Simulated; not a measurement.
# K6B2P4, r2SCAN: a self-consistent calculation at fixed positions

Program: an electronic-structure code (development build), plane waves with its own PAW datasets. The cell is strained, with displaced atoms. It was generated, and needn't be a real material.

## Input

Lengths are in Å, energies in eV and positions fractional. Keys for the starting density, mixing and convergence are left out.

```yaml
crystal:
  lattice:
    - [4.79626, 4.503042, -0.032066]
    - [4.636846, -4.33524, -0.074927]
    - [3.348458, 0.017301, -8.462785]
  atoms:
    - { symbol: K, position: [0.172229, 0.280191, 0.528365] }
    - { symbol: K, position: [0.766508, 0.818245, 0.965452] }
    - { symbol: K, position: [0.846575, 0.732273, 0.476178] }
    - { symbol: K, position: [0.241221, 0.16421, 0.02799] }
    - { symbol: B, position: [0.70867, 0.256553, 0.774365] }
    - { symbol: B, position: [0.289955, 0.720682, 0.252213] }
    - { symbol: K, position: [0.359028, 0.668317, 0.755189] }
    - { symbol: K, position: [0.65388, 0.351052, 0.245651] }
    - { symbol: P, position: [0.582701, 0.155168, 0.636875] }
    - { symbol: P, position: [0.851518, 0.426773, 0.849843] }
    - { symbol: P, position: [0.414054, 0.862323, 0.344533] }
    - { symbol: P, position: [0.137612, 0.603095, 0.146997] }
kpoints:
  mp_grid: { grid: [3, 3, 2], shift: [0.0, 0.0, 0.0] }
magnetization:
  spin_polarized: false
scf:
  occupations: { method: fermi_dirac, width: 0.1163 }
  lower_state_search: "off"
hamiltonian:
  pseudopotentials: { kind: paw }
  xc: r2scan
basis:
  ecutwfc: 500
```

## Result

- Free energy: -12610.3641 eV per cell, -1050.8637 eV per atom (its zero depends on the PAW datasets)
- Energy extrapolated to zero smearing: -12610.3639 eV per cell
- Valence electrons: 80
- k-points at the start of the run: 10
- Spin: not polarised

Electrons near each atom are the smooth valence density's integral over a sphere (radii in Å: K 1.40, B 1.15, P 1.39). The spheres may overlap, only waves up to 11 Å⁻¹ are summed, and the values aren't ionic charges.

| Atom | Electrons |
|---|---|
| K 1 | 7.84 |
| K 2 | 7.86 |
| K 3 | 7.83 |
| K 4 | 7.84 |
| B 5 | 2.77 |
| B 6 | 2.99 |
| K 7 | 7.83 |
| K 8 | 7.83 |
| P 9 | 4.49 |
| P 10 | 4.61 |
| P 11 | 4.70 |
| P 12 | 4.59 |

Long-wave Fourier components of the smooth valence density, as the integral over the cell of the density times exp(-iG·r), in electrons:

| h k l | d, Å | Re | Im |
|---|---|---|---|
| 0 0 1 | 8.424 | 0.68 | 0.22 |
| 1 0 0 | 6.327 | -3.37 | -0.05 |
| 0 1 0 | 6.097 | -6.04 | 1.33 |
| 1 0 1 | 5.867 | -1.70 | 0.17 |
| 0 1 1 | 5.733 | 2.47 | 0.89 |
| 1 1 1 | 4.662 | 1.61 | -2.58 |
| 1 0 -1 | 4.513 | 1.15 | 0.86 |
| 1 -1 0 | 4.417 | 1.42 | -2.15 |
| 0 1 -1 | 4.404 | 2.07 | 0.37 |
| 1 1 0 | 4.364 | -7.68 | -0.16 |
| 0 0 2 | 4.212 | 3.84 | 0.56 |
| 1 0 2 | 4.039 | 6.11 | -0.47 |
| 0 1 2 | 4.012 | 1.38 | -0.70 |
| 1 -1 -1 | 3.928 | 10.6 | -1.52 |

This state isn't known to be the ground state.
